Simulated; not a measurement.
# V4O6, a composed functional: a self-consistent calculation at fixed positions

Program: an electronic-structure code (development build), plane waves with its own PAW datasets. The cell is strained, with displaced atoms. It was generated, and needn't be a real material.

## Input

Lengths are in Å, energies in eV and positions fractional. Keys for the starting density, mixing and convergence are left out.

```yaml
crystal:
  lattice:
    - [2.400153, -4.139962, 0.005503]
    - [-2.38317, 1.383781, 4.540974]
    - [-2.394562, -4.136734, -0.010487]
  atoms:
    - { symbol: V, position: [0.68699, 0.028541, 0.657573] }
    - { symbol: V, position: [0.310617, 0.45249, 0.839108] }
    - { symbol: V, position: [0.32204, 0.976748, 0.346791] }
    - { symbol: V, position: [0.681661, 0.525731, 0.159751] }
    - { symbol: O, position: [0.821829, 0.753431, 0.441641] }
    - { symbol: O, position: [0.183242, 0.749761, 0.75556] }
    - { symbol: O, position: [0.463114, 0.737953, 0.086214] }
    - { symbol: O, position: [0.167304, 0.24685, 0.561186] }
    - { symbol: O, position: [0.80387, 0.237204, 0.249519] }
    - { symbol: O, position: [0.483213, 0.240027, 0.942711] }
kpoints:
  mp_grid: { grid: [5, 4, 5], shift: [0.5, 0.0, 0.0] }
magnetization:
  spin_polarized: false
scf:
  occupations: { method: fermi_dirac, width: 0.0316 }
  lower_state_search: "off"
hamiltonian:
  pseudopotentials: { kind: paw }
  xc: { exchange: { b88: 0.39, rpw86: 0.61 }, correlation: pbe }
basis:
  ecutwfc: 420
```

## Result

- Free energy: -15147.5775 eV per cell, -1514.7578 eV per atom (its zero depends on the PAW datasets)
- Energy extrapolated to zero smearing: -15147.5611 eV per cell
- Valence electrons: 88
- k-points at the start of the run: 51
- Spin: not polarised

Electrons near each atom are the smooth valence density's integral over a sphere (radii in Å: V 1.40, O 0.95). The spheres may overlap, only waves up to 11 Å⁻¹ are summed, and the values aren't ionic charges.

| Atom | Electrons |
|---|---|
| V 1 | 13.59 |
| V 2 | 13.41 |
| V 3 | 13.76 |
| V 4 | 13.30 |
| O 5 | 5.84 |
| O 6 | 5.84 |
| O 7 | 5.83 |
| O 8 | 5.89 |
| O 9 | 5.88 |
| O 10 | 5.88 |

Long-wave Fourier components of the smooth valence density, as its integral over the cell times exp(-iG·r), in electrons:

| h k l | d, Å | Re | Im |
|---|---|---|---|
| 0 1 0 | 4.548 | 0.85 | -1.67 |
| 0 0 1 | 3.974 | -0.66 | -0.58 |
| 1 -1 0 | 3.966 | -0.02 | -0.13 |
| 1 0 1 | 3.959 | -0.16 | 0.22 |
| 1 0 0 | 3.554 | -16.3 | -1.29 |
| 1 -1 1 | 3.540 | -15.8 | 0.17 |
| 0 1 1 | 3.533 | -15.8 | -0.57 |
| 0 1 -1 | 2.643 | -19.5 | -0.81 |
| 1 1 1 | 2.631 | -18.3 | -0.92 |
| 1 -2 0 | 2.629 | -20.5 | 1.52 |
| 1 -1 -1 | 2.397 | 15.9 | -1.63 |
| 2 -1 1 | 2.393 | 15.9 | -1.78 |
| 1 0 2 | 2.390 | 18.1 | -0.35 |
| 1 1 0 | 2.286 | -0.15 | 0.86 |

This state isn't known to be the ground state.
